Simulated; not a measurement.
# IrMn3N, PBE with spin-orbit coupling: a self-consistent calculation at fixed positions

Program: an electronic-structure code (development build), plane waves with its own PAW datasets. The cell is strained, with displaced atoms. It was generated, and needn't be a real material.

## Input

Lengths are in Å, energies in eV and positions fractional. Keys for the starting density, mixing and convergence are left out.

```yaml
crystal:
  lattice:
    - [3.884374, 0.034918, 0.024734]
    - [0.034918, 3.840953, -0.02048]
    - [0.024734, -0.02048, 3.902634]
  atoms:
    - { symbol: Ir, position: [0.018453, 0.023122, 0.008903], spin: 1, spin_axis: [0.00634, -0.00525, 0.99997] }
    - { symbol: Mn, position: [0.026577, 0.508017, 0.513292], spin: 4.5, spin_axis: [0.00634, -0.00525, 0.99997] }
    - { symbol: Mn, position: [0.484725, 0.042583, 0.487607], spin: 4.5, spin_axis: [0.00634, -0.00525, 0.99997] }
    - { symbol: Mn, position: [0.52882, 0.515059, 0.052224], spin: 4.5, spin_axis: [0.00634, -0.00525, 0.99997] }
    - { symbol: "N", position: [0.479539, 0.478856, 0.485174] }
kpoints:
  mp_grid: { grid: [5, 5, 5], shift: [0.0, 0.0, 0.0] }
magnetization:
  noncollinear: true
  spin_orbit: true
scf:
  occupations: { method: fermi_dirac, width: 0.117 }
hamiltonian:
  pseudopotentials: { kind: paw_fr }
  xc: pbe
basis:
  ecutwfc: 420
```

## Result

- Free energy: -24048.3903 eV per cell, -4809.6781 eV per atom (its zero depends on the PAW datasets)
- Energy extrapolated to zero smearing: -24048.3115 eV per cell
- Valence electrons: 67
- k-points at the start of the run: 125
- Spin: spinor wavefunctions
- Total spin moment of the cell: about (0.1, -0.1, 0.0) μB

Electrons near each atom are the smooth valence density's integral over a sphere (radii in Å: Ir 1.40, Mn 1.40, N 1.02). The spheres may overlap, only waves up to 11 Å⁻¹ are summed, and the values aren't ionic charges. The spin moments are the program's own, under a smooth weight round each atom that overlaps its neighbours', so an atom can show some of a neighbour's spin and they needn't add up to the total.

| Atom | Electrons | Spin moment (x, y, z), μB |
|---|---|---|
| Ir 1 | 15.95 | 0.00, -0.01, 0.01 |
| Mn 2 | 15.24 | 1.94, -0.63, 0.63 |
| Mn 3 | 15.50 | -0.83, 1.58, 0.95 |
| Mn 4 | 15.35 | -0.97, -1.05, -1.57 |
| N 5 | 5.52 | -0.03, 0.02, 0.01 |

Long-wave Fourier components of the smooth valence density, as its integral over the cell times exp(-iG·r), in electrons:

| h k l | d, Å | Re | Im |
|---|---|---|---|
| 0 0 1 | 3.902 | -4.08 | -4.86 |
| 1 0 0 | 3.884 | -3.48 | -2.92 |
| 0 1 0 | 3.840 | -3.96 | -3.72 |
| 1 0 1 | 2.771 | 3.58 | 8.20 |
| 1 1 0 | 2.756 | 1.91 | -0.36 |
| 0 1 -1 | 2.752 | 3.14 | 0.70 |
| 1 0 -1 | 2.735 | 2.40 | -0.87 |
| 0 1 1 | 2.723 | 2.95 | 3.52 |
| 1 -1 0 | 2.706 | 2.88 | -2.93 |
| 1 1 1 | 2.253 | 27.4 | -11.1 |
| 1 1 -1 | 2.250 | 28.9 | -4.58 |
| 1 -1 1 | 2.241 | 27.6 | -1.88 |
| 1 -1 -1 | 2.207 | 28.2 | 4.85 |
| 0 0 2 | 1.951 | 27.5 | -4.78 |

This state isn't known to be the ground state.
